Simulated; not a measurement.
# Sc5Sb2Fe, a composed functional: a self-consistent calculation at fixed positions

Program: an electronic-structure code (development build), plane waves with its own PAW datasets. The cell is a crystal's, with a point defect. It was generated, and needn't be a real material.

## Input

Lengths are in Å, energies in eV and positions fractional. Keys for the starting density, mixing and convergence are left out.

```yaml
crystal:
  lattice:
    - [3.842542, 6.463836, -0.023522]
    - [-3.900313, 6.49719, -0.129706]
    - [0.0551, -0.045906, 3.929775]
  atoms:
    - { symbol: Sc, position: [0.262363, 0.732394, 0.99609] }
    - { symbol: Sc, position: [0.745353, 0.011974, 0.040739] }
    - { symbol: Sc, position: [0.998337, 0.195065, 0.991753] }
    - { symbol: Sb, position: [0.321329, 0.347076, 0.030478] }
    - { symbol: Sb, position: [0.665524, 0.673012, 0.99345] }
    - { symbol: Sc, position: [0.604075, 0.405567, 0.506384] }
    - { symbol: Sc, position: [0.004234, 0.597961, 0.458039] }
    - { symbol: Fe, position: [0.984526, 0.006177, 0.473073] }
kpoints:
  mp_grid: { grid: [3, 3, 5], shift: [0.0, 0.0, 0.0] }
magnetization:
  spin_polarized: false
scf:
  occupations: { method: fermi_dirac }
  lower_state_search: "off"
hamiltonian:
  pseudopotentials: { kind: paw }
  xc: { exchange: { slater: 0.68, rpbe: 0.32 }, correlation: pbe }
basis:
  ecutwfc: 420
```

## Result

- Free energy: -27569.4985 eV per cell, -3446.1873 eV per atom (its zero depends on the PAW datasets)
- Energy extrapolated to zero smearing: -27569.3565 eV per cell
- Valence electrons: 101
- k-points at the start of the run: 23
- Spin: not polarised

Electrons near each atom are the smooth valence density's integral over a sphere (radii in Å: Sc 1.40, Sb 1.40, Fe 1.40). The spheres may overlap, only waves up to 11 Å⁻¹ are summed, and the values aren't ionic charges.

| Atom | Electrons |
|---|---|
| Sc 1 | 9.55 |
| Sc 2 | 9.62 |
| Sc 3 | 9.68 |
| Sb 4 | 13.29 |
| Sb 5 | 13.26 |
| Sc 6 | 9.48 |
| Sc 7 | 9.47 |
| Fe 8 | 15.75 |

Long-wave Fourier components of the smooth valence density, as its integral over the cell times exp(-iG·r), in electrons:

| h k l | d, Å | Re | Im |
|---|---|---|---|
| 0 1 0 | 6.670 | -2.82 | 0.24 |
| 1 0 0 | 6.621 | 12.9 | 6.63 |
| 1 1 0 | 6.479 | 16.6 | 7.17 |
| 0 0 1 | 3.928 | 16.0 | -6.93 |
| 1 -1 0 | 3.870 | 24.4 | 8.78 |
| 1 2 0 | 3.785 | 23.8 | -2.54 |
| 2 1 0 | 3.759 | 17.4 | -2.14 |
| 0 1 -1 | 3.439 | -2.02 | 2.75 |
| 1 0 1 | 3.396 | -16.2 | -8.64 |
| 1 1 -1 | 3.394 | -19.1 | -4.21 |
| 1 0 -1 | 3.361 | -15.8 | -2.30 |
| 0 2 0 | 3.335 | 2.92 | -6.92 |
| 0 1 1 | 3.333 | -3.51 | -0.45 |
| 1 1 1 | 3.325 | -8.41 | -3.08 |

This state isn't known to be the ground state.
